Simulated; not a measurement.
# TiAlNi2, a composed functional: a self-consistent calculation at fixed positions

Program: an electronic-structure code (development build), plane waves with its own PAW datasets. The cell is a known structure type with other elements put in, then strained and with its atoms displaced. It was generated, and needn't be a real material.

## Input

Lengths are in Å, energies in eV and positions fractional. Keys for the starting density, mixing and convergence are left out.

```yaml
crystal:
  lattice:
    - [-0.035749, 2.831255, 2.772909]
    - [2.932207, -0.071617, 2.808777]
    - [2.897671, 2.832588, -0.037081]
  atoms:
    - { symbol: Ti, position: [0.478704, 0.516758, 0.505435] }
    - { symbol: Al, position: [0.009254, 0.009051, 0.007036] }
    - { symbol: Ni, position: [0.267517, 0.259374, 0.221502] }
    - { symbol: Ni, position: [0.736945, 0.759459, 0.71471] }
kpoints:
  mp_grid: { grid: [5, 5, 5], shift: [0.0, 0.0, 0.5] }
magnetization:
  spin_polarized: false
scf:
  occupations: { method: fermi_dirac }
  lower_state_search: "off"
hamiltonian:
  pseudopotentials: { kind: paw }
  xc:
    exchange: { pbe: { weight: 1.0, kappa: 1.044, mu: 0.2228 } }
    correlation: lyp
basis:
  ecutwfc: 420
```

## Result

- Free energy: -14732.5429 eV per cell, -3683.1357 eV per atom (its zero depends on the PAW datasets)
- Energy extrapolated to zero smearing: -14732.4905 eV per cell
- Valence electrons: 51
- k-points at the start of the run: 63
- Spin: not polarised

Electrons near each atom are the smooth valence density's integral over a sphere (radii in Å: Ti 1.40, Al 1.40, Ni 1.38). The spheres may overlap, only waves up to 11 Å⁻¹ are summed, and the values aren't ionic charges.

| Atom | Electrons |
|---|---|
| Ti 1 | 11.38 |
| Al 2 | 2.74 |
| Ni 3 | 18.11 |
| Ni 4 | 18.12 |

Long-wave Fourier components of the smooth valence density, as the integral over the cell of the density times exp(-iG·r), in electrons:

| h k l | d, Å | Re | Im |
|---|---|---|---|
| 0 1 0 | 3.367 | -7.09 | 0.79 |
| 0 0 1 | 3.315 | -7.70 | 0.11 |
| 1 0 0 | 3.310 | -9.77 | -1.08 |
| 1 1 1 | 3.257 | -3.75 | 0.33 |
| 0 1 1 | 2.932 | -19.1 | -4.91 |
| 1 0 1 | 2.866 | -18.6 | -4.30 |
| 1 1 0 | 2.809 | -18.9 | 2.08 |
| 1 -1 0 | 2.075 | 26.2 | 2.16 |
| 0 1 -1 | 2.032 | 25.3 | -5.79 |
| 1 0 -1 | 2.029 | 25.3 | -3.68 |
| 1 2 1 | 2.027 | 25.7 | 0.92 |
| 1 1 2 | 2.025 | 24.6 | 6.57 |
| 2 1 1 | 1.981 | 24.7 | 2.92 |
| 0 2 1 | 1.773 | -3.71 | 1.04 |

This state isn't known to be the ground state. Spin polarisation was switched off, and a magnetic state may lie much lower.
